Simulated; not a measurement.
# Os4Te8, PBE: a self-consistent calculation at fixed positions

Program: an electronic-structure code (development build), plane waves with its own PAW datasets. The cell is a slab in vacuum. It was generated, and needn't be a real material.

## Input

Lengths are in Å, energies in eV and positions fractional. Keys for the starting density, mixing and convergence are left out.

```yaml
crystal:
  lattice:
    - [9.255889, 0.0, 0.0]
    - [0.170807, -6.332381, 0.0]
    - [0.0, 0.0, 17.141785]
  atoms:
    - { symbol: Os, position: [0.686721, 0.020458, 0.154532] }
    - { symbol: Os, position: [0.913119, 0.523826, 0.032546] }
    - { symbol: Os, position: [0.452422, 0.484906, 0.019907] }
    - { symbol: Os, position: [0.195328, 0.006599, 0.138792] }
    - { symbol: Te, position: [0.213315, 0.367727, 0.079975] }
    - { symbol: Te, position: [0.532608, 0.124191, 0.039559] }
    - { symbol: Te, position: [0.944851, 0.904793, 0.092807] }
    - { symbol: Te, position: [0.549195, 0.651018, 0.163763] }
    - { symbol: Te, position: [0.185021, 0.617294, 0.232211] }
    - { symbol: Te, position: [0.317307, 0.909322, 0.029341] }
    - { symbol: Te, position: [0.4575, 0.153067, 0.227281] }
    - { symbol: Te, position: [0.790643, 0.365637, 0.157742] }
kpoints:
  mp_grid: { grid: [2, 3, 1], shift: [0.0, 0.5, 0.0] }
magnetization:
  spin_polarized: false
scf:
  occupations: { method: cold, width: 0.0166 }
  lower_state_search: "off"
hamiltonian:
  pseudopotentials: { kind: paw }
  xc: pbe
basis:
  ecutwfc: 420
```

## Result

- Free energy: -101363.7759 eV per cell, -8446.9813 eV per atom (its zero depends on the PAW datasets)
- Energy extrapolated to zero smearing: -101363.7759 eV per cell
- Valence electrons: 192
- k-points at the start of the run: 4
- Spin: not polarised

Electrons near each atom are the smooth valence density's integral over a sphere (radii in Å: Os 1.40, Te 1.40). The spheres may overlap, only waves up to 11 Å⁻¹ are summed, and the values aren't ionic charges.

| Atom | Electrons |
|---|---|
| Os 1 | 15.09 |
| Os 2 | 14.53 |
| Os 3 | 14.81 |
| Os 4 | 15.12 |
| Te 5 | 14.16 |
| Te 6 | 14.52 |
| Te 7 | 14.18 |
| Te 8 | 14.05 |
| Te 9 | 13.95 |
| Te 10 | 14.57 |
| Te 11 | 14.07 |
| Te 12 | 14.25 |

Long-wave Fourier components of the smooth valence density, as its integral over the cell times exp(-iG·r), in electrons:

| h k l | d, Å | Re | Im |
|---|---|---|---|
| 0 0 1 | 17.142 | 128 | -111 |
| 1 0 0 | 9.252 | -24.5 | -15.6 |
| 0 0 2 | 8.571 | 19.0 | -110 |
| 1 0 1 | 8.142 | -19.4 | 3.99 |
| 1 0 -1 | 8.142 | -7.77 | -21.2 |
| 0 1 0 | 6.332 | 4.10 | -7.40 |
| 1 0 2 | 6.288 | 3.82 | -1.94 |
| 1 0 -2 | 6.288 | -1.80 | -9.57 |
| 0 1 1 | 5.940 | -1.52 | -12.2 |
| 0 1 -1 | 5.940 | 6.86 | 1.17 |
| 0 0 3 | 5.714 | -18.2 | -43.7 |
| 1 1 0 | 5.293 | -3.23 | 12.7 |
| 1 -1 0 | 5.161 | -18.2 | -18.3 |
| 0 1 2 | 5.093 | -9.47 | -14.4 |

This state isn't known to be the ground state.
